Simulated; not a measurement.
# Nd2Ga2, PBE with spin-orbit coupling: a self-consistent calculation at fixed positions

Program: an electronic-structure code (development build), plane waves with its own PAW datasets. The cell matches entry 2300736 of the Crystallography Open Database, at 0.960 times its volume per atom.

## Input

Lengths are in Å, energies in eV and positions fractional. Keys for the starting density, mixing and convergence are left out.

```yaml
crystal:
  lattice:
    - [2.18672647, 5.54759319, 0.0]
    - [2.18672647, -5.54759319, 0.0]
    - [0.0, 0.0, -4.1175316]
  atoms:
    - { symbol: Nd, position: [0.35806, 0.64194, 0.75], spin: 3, spin_axis: [0.58817, -0.80824, 0.02817] }
    - { symbol: Nd, position: [0.64194, 0.35806, 0.25], spin: 3, spin_axis: [0.58817, -0.80824, 0.02817] }
    - { symbol: Ga, position: [0.07009, 0.92991, 0.75] }
    - { symbol: Ga, position: [0.92991, 0.07009, 0.25] }
kpoints:
  mp_grid: { grid: [5, 5, 5], shift: [0.0, 0.0, 0.5] }
magnetization:
  noncollinear: true
  spin_orbit: true
scf:
  occupations: { method: cold, width: 0.0155 }
hamiltonian:
  pseudopotentials: { kind: paw_fr }
  xc: pbe
basis:
  ecutwfc: 420
```

## Result

- Free energy: -22244.5034 eV per cell, -5561.1259 eV per atom (its zero depends on the PAW datasets)
- Energy extrapolated to zero smearing: -22244.5035 eV per cell
- Valence electrons: 54
- k-points at the start of the run: 63
- Spin: spinor wavefunctions
- Total spin moment of the cell: about (-0.3, -7.0, 0.1) μB

Electrons near each atom are the smooth valence density's integral over a sphere (radii in Å: Nd 1.40, Ga 1.40). The spheres may overlap, only waves up to 11 Å⁻¹ are summed, and the values aren't ionic charges. The spin moments are the program's own, under a smooth weight round each atom that overlaps its neighbours', so an atom can show some of a neighbour's spin and they needn't add up to the total.

| Atom | Electrons | Spin moment (x, y, z), μB |
|---|---|---|
| Nd 1 | 11.56 | -0.12, -2.96, 0.02 |
| Nd 2 | 11.56 | -0.12, -2.96, 0.02 |
| Ga 3 | 12.22 | 0.00, 0.01, 0.00 |
| Ga 4 | 12.22 | 0.00, 0.01, 0.00 |

Long-wave Fourier components of the smooth valence density, as its integral over the cell times exp(-iG·r), in electrons:

| h k l | d, Å | Re | Im |
|---|---|---|---|
| 1 -1 0 | 5.548 | 10.2 | 0.00 |
| 0 1 0 | 4.069 | 7.80 | 0.00 |
| 1 0 0 | 4.069 | 7.80 | 0.00 |
| 1 -1 1 | 3.306 | 0.56 | 0.00 |
| 1 -1 -1 | 3.306 | -0.56 | 0.00 |
| 0 1 1 | 2.894 | -17.4 | 0.00 |
| 0 1 -1 | 2.894 | 17.4 | 0.00 |
| 1 0 1 | 2.894 | 17.4 | 0.00 |
| 1 0 -1 | 2.894 | -17.4 | 0.00 |
| 1 -2 0 | 2.824 | 15.1 | 0.00 |
| 2 -1 0 | 2.824 | 15.1 | 0.00 |
| 2 -2 0 | 2.774 | -14.2 | 0.00 |
| 1 -2 1 | 2.329 | 18.9 | 0.00 |
| 1 -2 -1 | 2.329 | -18.9 | 0.00 |

This state isn't known to be the ground state. An open f shell has many self-consistent states, and a run often ends in a higher one.
